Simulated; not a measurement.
# Mn3Rh3As3, r2SCAN: a self-consistent calculation at fixed positions

Program: an electronic-structure code (development build), plane waves with its own PAW datasets. The cell is strained, with displaced atoms. It was generated, and needn't be a real material.

## Input

Lengths are in Å, energies in eV and positions fractional. Keys for the starting density, mixing and convergence are left out.

```yaml
crystal:
  lattice:
    - [6.474438, 0.152608, -0.019194]
    - [-3.105057, 5.620267, -0.107184]
    - [-0.010998, -0.077263, 3.726721]
  atoms:
    - { symbol: Mn, position: [0.563927, 0.994359, 0.526514] }
    - { symbol: Mn, position: [0.42482, 0.401315, 0.465875] }
    - { symbol: Mn, position: [0.011423, 0.611639, 0.504898] }
    - { symbol: Rh, position: [0.2895, 0.01763, 0.984899] }
    - { symbol: Rh, position: [0.712896, 0.742904, 0.9694] }
    - { symbol: Rh, position: [0.992841, 0.255276, 0.999783] }
    - { symbol: As, position: [0.978487, 0.992889, 0.520919] }
    - { symbol: As, position: [0.309046, 0.670647, 0.982271] }
    - { symbol: As, position: [0.68198, 0.334537, 0.01341] }
kpoints:
  mp_grid: { grid: [3, 3, 5], shift: [0.5, 0.0, 0.0] }
magnetization:
  spin_polarized: false
scf:
  occupations: { method: fermi_dirac, width: 0.0286 }
  lower_state_search: "off"
hamiltonian:
  pseudopotentials: { kind: paw }
  xc: r2scan
basis:
  ecutwfc: 500
```

## Result

- Free energy: -45548.4936 eV per cell, -5060.9437 eV per atom (its zero depends on the PAW datasets)
- Energy extrapolated to zero smearing: -45548.4754 eV per cell
- Valence electrons: 141
- k-points at the start of the run: 23
- Spin: not polarised

Electrons near each atom are the smooth valence density's integral over a sphere (radii in Å: Mn 1.40, Rh 1.40, As 1.40). The spheres may overlap, only waves up to 11 Å⁻¹ are summed, and the values aren't ionic charges.

| Atom | Electrons |
|---|---|
| Mn 1 | 14.37 |
| Mn 2 | 14.20 |
| Mn 3 | 14.33 |
| Rh 4 | 16.54 |
| Rh 5 | 16.41 |
| Rh 6 | 16.52 |
| As 7 | 14.44 |
| As 8 | 14.54 |
| As 9 | 14.52 |

Long-wave Fourier components of the smooth valence density, as the integral over the cell of the density times exp(-iG·r), in electrons:

| h k l | d, Å | Re | Im |
|---|---|---|---|
| 1 0 0 | 5.739 | -0.34 | 0.39 |
| 0 1 0 | 5.688 | 6.02 | 0.50 |
| 1 -1 0 | 5.514 | -1.30 | -0.85 |
| 0 0 1 | 3.724 | 13.9 | 5.24 |
| 1 1 0 | 3.340 | 3.43 | -2.11 |
| 2 -1 0 | 3.235 | 1.54 | 12.6 |
| 1 -2 0 | 3.207 | 6.28 | 0.90 |
| 0 1 -1 | 3.176 | 1.37 | -8.63 |
| 1 0 -1 | 3.160 | -2.90 | -1.06 |
| 1 -1 1 | 3.110 | -8.52 | 2.97 |
| 1 0 1 | 3.090 | -5.02 | 1.49 |
| 1 -1 -1 | 3.064 | -4.53 | 5.13 |
| 0 1 1 | 3.059 | -9.44 | 2.58 |
| 2 0 0 | 2.870 | 10.8 | 2.49 |

This state isn't known to be the ground state. Spin polarisation was switched off, and a magnetic state may lie much lower.
